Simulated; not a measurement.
# Sb3CuRe2, ωPBEh: a self-consistent calculation at fixed positions

Program: an electronic-structure code (development build), plane waves with its own PAW datasets. The cell is a known structure type with other elements put in, at an estimated volume. It was generated, and needn't be a real material.

## Input

Lengths are in Å, energies in eV and positions fractional. Keys for the starting density, mixing and convergence are left out.

```yaml
crystal:
  lattice:
    - [3.770326, 0.0, 0.0]
    - [0.0, 3.770326, 0.0]
    - [0.0, 0.0, 8.263164]
  atoms:
    - { symbol: Sb, position: [0.5, 0.5, 0.0] }
    - { symbol: Cu, position: [0.0, 0.0, 0.0] }
    - { symbol: Re, position: [0.0, 0.5, 0.734] }
    - { symbol: Re, position: [0.5, 0.0, 0.266] }
    - { symbol: Sb, position: [0.0, 0.5, 0.382] }
    - { symbol: Sb, position: [0.5, 0.0, 0.618] }
kpoints:
  mp_grid: { grid: [3, 3, 1], shift: [0, 0, 0] }
magnetization:
  spin_polarized: false
scf:
  occupations: { method: gaussian, width: 0.06 }
hamiltonian:
  pseudopotentials: { kind: paw }
  xc: wpbeh
basis:
  ecutwfc: 420
```

## Result

The hybrid ran on the mesh above. Its free energy and density were then corrected to a 5×5×2 mesh, by adding the change that a PBE run showed between the two meshes.

- Free energy: -47796.0936 eV per cell, -7966.0156 eV per atom (its zero depends on the PAW datasets)
- Valence electrons: 94
- k-points at the start of the run: 3
- Spin: not polarised

Electrons near each atom are the smooth valence density's integral over a sphere (radii in Å: Sb 1.40, Cu 1.40, Re 1.40). The spheres may overlap, only waves up to 11 Å⁻¹ are summed, and the values aren't ionic charges.

| Atom | Electrons |
|---|---|
| Sb 1 | 13.23 |
| Cu 2 | 18.72 |
| Re 3 | 13.46 |
| Re 4 | 13.46 |
| Sb 5 | 13.16 |
| Sb 6 | 13.16 |

Long-wave Fourier components of the smooth valence density, as its integral over the cell times exp(-iG·r), in electrons:

| h k l | d, Å | Re | Im |
|---|---|---|---|
| 0 0 1 | 8.263 | 8.95 | 0.00 |
| 0 0 2 | 4.132 | 8.24 | 0.00 |
| 0 1 0 | 3.770 | 5.51 | 0.00 |
| 1 0 0 | 3.770 | 5.51 | 0.00 |
| 0 1 1 | 3.430 | 5.67 | -5.41 |
| 0 1 -1 | 3.430 | 5.67 | 5.41 |
| 1 0 1 | 3.430 | 5.67 | 5.41 |
| 1 0 -1 | 3.430 | 5.67 | -5.41 |
| 0 1 2 | 2.785 | 5.88 | -13.5 |
| 0 1 -2 | 2.785 | 5.88 | 13.5 |
| 1 0 2 | 2.785 | 5.88 | 13.5 |
| 1 0 -2 | 2.785 | 5.88 | -13.5 |
| 0 0 3 | 2.754 | 36.7 | 0.00 |
| 1 1 0 | 2.666 | -8.33 | 0.00 |

This state isn't known to be the ground state.
